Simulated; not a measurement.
# La4Ni4O12, PBE +U: a self-consistent calculation at fixed positions

Program: an electronic-structure code (development build), plane waves with its own PAW datasets. The cell matches entry 1000310 of the Crystallography Open Database, at 0.994 times its volume per atom.

## Input

Lengths are in Å, energies in eV and positions fractional. Keys for the starting density, mixing and convergence are left out.

```yaml
crystal:
  lattice:
    - [2.72322458, 1.57225763, 4.37335706]
    - [-2.72322458, 1.57225763, 4.37335706]
    - [0.0, -6.28901054, 8.74671411]
  atoms:
    - { symbol: La, position: [0.25, 0.25, 0.125] }
    - { symbol: La, position: [0.25, 0.25, 0.625] }
    - { symbol: La, position: [0.75, 0.75, 0.375] }
    - { symbol: La, position: [0.75, 0.75, 0.875] }
    - { symbol: Ni, position: [0.0, 0.0, 0.0] }
    - { symbol: Ni, position: [0.0, 0.0, 0.5] }
    - { symbol: Ni, position: [0.5, 0.5, 0.25] }
    - { symbol: Ni, position: [0.5, 0.5, 0.75] }
    - { symbol: O, position: [0.7956, 0.7044, 0.125] }
    - { symbol: O, position: [0.7956, 0.7044, 0.625] }
    - { symbol: O, position: [0.25, 0.7956, 0.3522] }
    - { symbol: O, position: [0.25, 0.7956, 0.8522] }
    - { symbol: O, position: [0.7044, 0.25, 0.3978] }
    - { symbol: O, position: [0.7044, 0.25, 0.8978] }
    - { symbol: O, position: [0.2044, 0.2956, 0.375] }
    - { symbol: O, position: [0.2044, 0.2956, 0.875] }
    - { symbol: O, position: [0.75, 0.2044, 0.1478] }
    - { symbol: O, position: [0.75, 0.2044, 0.6478] }
    - { symbol: O, position: [0.2956, 0.75, 0.1022] }
    - { symbol: O, position: [0.2956, 0.75, 0.6022] }
kpoints:
  mp_grid: { grid: [4, 4, 2], shift: [0.5, 0.5, 0.5] }
magnetization:
  spin_polarized: true
scf:
  occupations: { method: fermi_dirac }
hamiltonian:
  pseudopotentials: { kind: paw }
  xc: pbe
  hubbard:
    projectors: all-electron-ortho-atomic
    sites: [{ species: Ni, l: d, u_eff: 6.83 }]
basis:
  ecutwfc: 420
```

## Result

- Free energy: -55171.5323 eV per cell, -2758.5766 eV per atom (its zero depends on the PAW datasets)
- Energy extrapolated to zero smearing: -55171.4818 eV per cell
- Valence electrons: 188
- k-points at the start of the run: 10
- Spin: collinear
- Total spin moment of the cell: about 4.0 μB

Electrons near each atom are the smooth valence density's integral over a sphere (radii in Å: La 1.40, Ni 1.38, O 0.95). The spheres may overlap, only waves up to 11 Å⁻¹ are summed, and the values aren't ionic charges. The spin moments are the program's own, from other spheres that don't overlap.

| Atom | Electrons | Spin moment, μB |
|---|---|---|
| La 1 | 8.17 | 0.00 |
| La 2 | 8.17 | 0.00 |
| La 3 | 8.17 | 0.00 |
| La 4 | 8.17 | 0.00 |
| Ni 5 | 18.58 | 1.34 |
| Ni 6 | 18.58 | 1.34 |
| Ni 7 | 18.58 | 1.34 |
| Ni 8 | 18.58 | 1.34 |
| O 9 | 5.69 | -0.13 |
| O 10 | 5.69 | -0.13 |
| O 11 | 5.69 | -0.13 |
| O 12 | 5.69 | -0.13 |
| O 13 | 5.69 | -0.13 |
| O 14 | 5.69 | -0.13 |
| O 15 | 5.69 | -0.13 |
| O 16 | 5.69 | -0.13 |
| O 17 | 5.69 | -0.13 |
| O 18 | 5.69 | -0.13 |
| O 19 | 5.69 | -0.13 |
| O 20 | 5.69 | -0.13 |

Long-wave Fourier components of the smooth valence density, as its integral over the cell times exp(-iG·r), in electrons:

| h k l | d, Å | Re | Im |
|---|---|---|---|
| 1 1 0 | 3.830 | 55.0 | 0.00 |
| 0 1 2 | 3.830 | 55.0 | 0.00 |
| 1 0 2 | 3.830 | 55.0 | 0.00 |
| 1 -1 0 | 2.723 | 46.4 | 0.00 |
| 0 1 -2 | 2.723 | 46.4 | 0.00 |
| 1 0 -2 | 2.723 | 46.4 | 0.00 |
| 1 2 2 | 2.693 | 48.6 | 0.00 |
| 2 1 2 | 2.693 | 48.6 | 0.00 |
| 1 1 4 | 2.693 | 48.6 | 0.00 |
| 1 2 0 | 2.312 | 16.1 | 0.00 |
| 2 1 0 | 2.312 | -16.1 | 0.00 |
| 0 2 2 | 2.312 | -16.1 | 0.00 |
| 2 0 2 | 2.312 | 16.1 | 0.00 |
| 0 1 4 | 2.312 | 16.1 | 0.00 |

This state isn't known to be the ground state.
